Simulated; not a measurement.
# Al8C8Mg4, r2SCAN: a self-consistent calculation at fixed positions

Program: an electronic-structure code (development build), plane waves with its own PAW datasets. The cell is strained, with displaced atoms. It was generated, and needn't be a real material.

## Input

Lengths are in Å, energies in eV and positions fractional. Keys for the starting density, mixing and convergence are left out.

```yaml
crystal:
  lattice:
    - [3.347181, 0.059888, -5.723646]
    - [-3.327687, 5.831732, -0.048902]
    - [3.266342, -0.08405, 5.676716]
  atoms:
    - { symbol: Al, position: [0.480589, 0.337419, 0.862647] }
    - { symbol: Al, position: [0.484387, 0.83905, 0.852318] }
    - { symbol: Al, position: [0.969095, 0.333225, 0.349054] }
    - { symbol: Al, position: [0.970962, 0.829694, 0.352242] }
    - { symbol: Al, position: [0.015966, 0.168673, 0.641338] }
    - { symbol: Al, position: [0.018905, 0.671949, 0.645708] }
    - { symbol: Al, position: [0.520023, 0.14456, 0.140257] }
    - { symbol: Al, position: [0.512033, 0.665921, 0.141508] }
    - { symbol: C, position: [0.306474, 0.334514, 0.030726] }
    - { symbol: C, position: [0.29962, 0.836341, 0.036135] }
    - { symbol: C, position: [0.801519, 0.32621, 0.535858] }
    - { symbol: C, position: [0.801366, 0.834075, 0.533781] }
    - { symbol: C, position: [0.198851, 0.15923, 0.45301] }
    - { symbol: C, position: [0.199924, 0.667297, 0.466931] }
    - { symbol: C, position: [0.698211, 0.159425, 0.953712] }
    - { symbol: C, position: [0.700908, 0.664258, 0.959233] }
    - { symbol: Mg, position: [0.003391, 0.007753, 0.003676] }
    - { symbol: Mg, position: [0.001965, 0.500519, 0.002793] }
    - { symbol: Mg, position: [0.508237, 0.000648, 0.509638] }
    - { symbol: Mg, position: [0.490521, 0.498507, 0.50026] }
kpoints:
  mp_grid: { grid: [4, 3, 4], shift: [0.0, 0.0, 0.5] }
magnetization:
  spin_polarized: false
scf:
  occupations: { method: fermi_dirac }
  lower_state_search: "off"
hamiltonian:
  pseudopotentials: { kind: paw }
  xc: r2scan
basis:
  ecutwfc: 500
```

## Result

- Free energy: -14043.3130 eV per cell, -702.1657 eV per atom (its zero depends on the PAW datasets)
- Energy extrapolated to zero smearing: -14043.3130 eV per cell
- Valence electrons: 96
- k-points at the start of the run: 24
- Spin: not polarised

Electrons near each atom are the smooth valence density's integral over a sphere (radii in Å: Al 1.40, C 1.06, Mg 1.40). The spheres may overlap, only waves up to 11 Å⁻¹ are summed, and the values aren't ionic charges.

| Atom | Electrons |
|---|---|
| Al 1 | 3.22 |
| Al 2 | 3.30 |
| Al 3 | 3.19 |
| Al 4 | 3.27 |
| Al 5 | 3.28 |
| Al 6 | 3.20 |
| Al 7 | 3.27 |
| Al 8 | 3.22 |
| C 9 | 4.03 |
| C 10 | 4.06 |
| C 11 | 4.02 |
| C 12 | 4.04 |
| C 13 | 3.94 |
| C 14 | 4.02 |
| C 15 | 4.04 |
| C 16 | 3.99 |
| Mg 17 | 9.15 |
| Mg 18 | 9.11 |
| Mg 19 | 9.17 |
| Mg 20 | 9.10 |

Long-wave Fourier components of the smooth valence density, as its integral over the cell times exp(-iG·r), in electrons:

| h k l | d, Å | Re | Im |
|---|---|---|---|
| 0 1 0 | 5.818 | 0.68 | -0.32 |
| 1 0 -1 | 5.698 | 21.9 | 0.67 |
| 1 0 0 | 5.172 | -0.08 | -0.12 |
| 1 -1 0 | 5.146 | -0.23 | 1.21 |
| 0 1 -1 | 5.146 | -0.13 | -0.55 |
| 0 0 1 | 5.070 | 0.12 | 0.34 |
| 1 1 -1 | 4.123 | 0.02 | -0.98 |
| 1 -1 -1 | 4.021 | 0.31 | 0.10 |
| 1 -1 1 | 3.306 | -0.04 | -1.24 |
| 0 2 -1 | 3.233 | 0.58 | -0.61 |
| 1 1 0 | 3.226 | 0.12 | 0.65 |
| 1 -2 0 | 3.207 | -0.62 | 0.32 |
| 2 0 -1 | 3.203 | 0.00 | -0.62 |
| 0 1 1 | 3.176 | -0.08 | -0.04 |

This state isn't known to be the ground state.
